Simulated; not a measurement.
# YTl, r2SCAN: a self-consistent calculation at fixed positions

Program: an electronic-structure code (development build), plane waves with its own PAW datasets. The cell matches entry 1527195 of the Crystallography Open Database, at 0.965 times its volume per atom.

## Input

Lengths are in Å, energies in eV and positions fractional. Keys for the starting density, mixing and convergence are left out.

```yaml
crystal:
  lattice:
    - [3.70705274, 0.0, 0.0]
    - [0.0, 3.70705274, 0.0]
    - [0.0, 0.0, 3.70705274]
  atoms:
    - { symbol: "Y", position: [0.5, 0.5, 0.5] }
    - { symbol: Tl, position: [0.0, 0.0, 0.0] }
kpoints:
  mp_grid: { grid: [5, 5, 5], shift: [0.0, 0.0, 0.0] }
magnetization:
  spin_polarized: false
scf:
  occupations: { method: tetrahedron }
  lower_state_search: "off"
hamiltonian:
  pseudopotentials: { kind: paw }
  xc: r2scan
basis:
  ecutwfc: 500
```

## Result

- Free energy: -15319.2121 eV per cell, -7659.6060 eV per atom (its zero depends on the PAW datasets)
- Valence electrons: 24
- k-points at the start of the run: 10
- Spin: not polarised

Electrons near each atom are the smooth valence density's integral over a sphere (radii in Å: Y 1.40, Tl 1.40). The spheres may overlap, only waves up to 11 Å⁻¹ are summed, and the values aren't ionic charges.

| Atom | Electrons |
|---|---|
| Y 1 | 8.86 |
| Tl 2 | 11.49 |

Long-wave Fourier components of the smooth valence density, as its integral over the cell times exp(-iG·r), in electrons:

| h k l | d, Å | Re | Im |
|---|---|---|---|
| 0 0 1 | 3.707 | 2.03 | 0.00 |
| 0 1 0 | 3.707 | 2.03 | 0.00 |
| 1 0 0 | 3.707 | 2.03 | 0.00 |
| 0 1 1 | 2.621 | 10.2 | 0.00 |
| 0 1 -1 | 2.621 | 10.2 | 0.00 |
| 1 0 1 | 2.621 | 10.2 | 0.00 |
| 1 0 -1 | 2.621 | 10.2 | 0.00 |
| 1 1 0 | 2.621 | 10.2 | 0.00 |
| 1 -1 0 | 2.621 | 10.2 | 0.00 |
| 1 1 1 | 2.140 | 0.92 | 0.00 |
| 1 1 -1 | 2.140 | 0.92 | 0.00 |
| 1 -1 1 | 2.140 | 0.92 | 0.00 |
| 1 -1 -1 | 2.140 | 0.92 | 0.00 |
| 0 0 2 | 1.853 | 5.67 | 0.00 |

This state isn't known to be the ground state.
